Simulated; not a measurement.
# N4P2Li2RbHgF3, PBE: a self-consistent calculation at fixed positions

Program: an electronic-structure code (development build), plane waves with its own PAW datasets. The cell is a stack of two films. It was generated, and needn't be a real material.

## Input

Lengths are in Å, energies in eV and positions fractional. Keys for the starting density, mixing and convergence are left out.

```yaml
crystal:
  lattice:
    - [4.676456, 0.022396, 0.028597]
    - [-0.022396, -4.611783, 0.03506]
    - [0.053328, -0.06538, 8.550596]
  atoms:
    - { symbol: "N", position: [0.119853, 0.539683, 0.051936] }
    - { symbol: "N", position: [0.542676, 0.579184, 0.289222] }
    - { symbol: "N", position: [0.60239, 0.149884, 0.06955] }
    - { symbol: "N", position: [0.202268, 0.059358, 0.254996] }
    - { symbol: P, position: [0.335036, 0.333646, 0.158275] }
    - { symbol: P, position: [0.396295, 0.865485, 0.384935] }
    - { symbol: Li, position: [0.899539, 0.852805, 0.186947] }
    - { symbol: Li, position: [0.894154, 0.333657, 0.362432] }
    - { symbol: Rb, position: [0.90216, 0.788029, 0.864158] }
    - { symbol: Hg, position: [0.394706, 0.311932, 0.608373] }
    - { symbol: F, position: [0.389614, 0.27894, 0.869347] }
    - { symbol: F, position: [0.404172, 0.805888, 0.595602] }
    - { symbol: F, position: [0.927588, 0.283988, 0.572012] }
kpoints:
  mp_grid: { grid: [4, 4, 2], shift: [0.0, 0.5, 0.5] }
magnetization:
  spin_polarized: false
scf:
  occupations: { method: fermi_dirac }
  lower_state_search: "off"
hamiltonian:
  pseudopotentials: { kind: paw }
  xc: pbe
basis:
  ecutwfc: 420
```

## Result

- Free energy: -22958.3851 eV per cell, -1766.0296 eV per atom (its zero depends on the PAW datasets)
- Energy extrapolated to zero smearing: -22958.2645 eV per cell
- Valence electrons: 86
- k-points at the start of the run: 16
- Spin: not polarised

Electrons near each atom are the smooth valence density's integral over a sphere (radii in Å: N 1.02, P 1.39, Li 1.40, Rb 1.40, Hg 1.40, F 0.96). The spheres may overlap, only waves up to 11 Å⁻¹ are summed, and the values aren't ionic charges.

| Atom | Electrons |
|---|---|
| N 1 | 4.87 |
| N 2 | 4.96 |
| N 3 | 4.69 |
| N 4 | 5.29 |
| P 5 | 6.97 |
| P 6 | 5.90 |
| Li 7 | 3.49 |
| Li 8 | 3.38 |
| Rb 9 | 7.59 |
| Hg 10 | 18.51 |
| F 11 | 6.61 |
| F 12 | 6.73 |
| F 13 | 6.69 |

Long-wave Fourier components of the smooth valence density, as its integral over the cell times exp(-iG·r), in electrons:

| h k l | d, Å | Re | Im |
|---|---|---|---|
| 0 0 1 | 8.549 | -10.2 | 5.51 |
| 1 0 0 | 4.676 | -15.5 | -16.1 |
| 0 1 0 | 4.611 | -5.57 | -17.9 |
| 0 0 2 | 4.275 | 3.60 | -16.5 |
| 1 0 1 | 4.124 | 13.3 | 0.86 |
| 0 1 1 | 4.085 | 9.72 | 4.67 |
| 1 0 -1 | 4.081 | 6.18 | 11.3 |
| 0 1 -1 | 4.033 | -5.12 | 11.3 |
| 1 -1 0 | 3.300 | 10.6 | -6.39 |
| 1 1 0 | 3.267 | -5.69 | 11.3 |
| 1 0 2 | 3.175 | -8.45 | 8.46 |
| 0 1 2 | 3.159 | -15.6 | -2.10 |
| 1 0 -2 | 3.136 | 8.70 | -7.98 |
| 0 1 -2 | 3.111 | 8.68 | -9.05 |

This state isn't known to be the ground state.
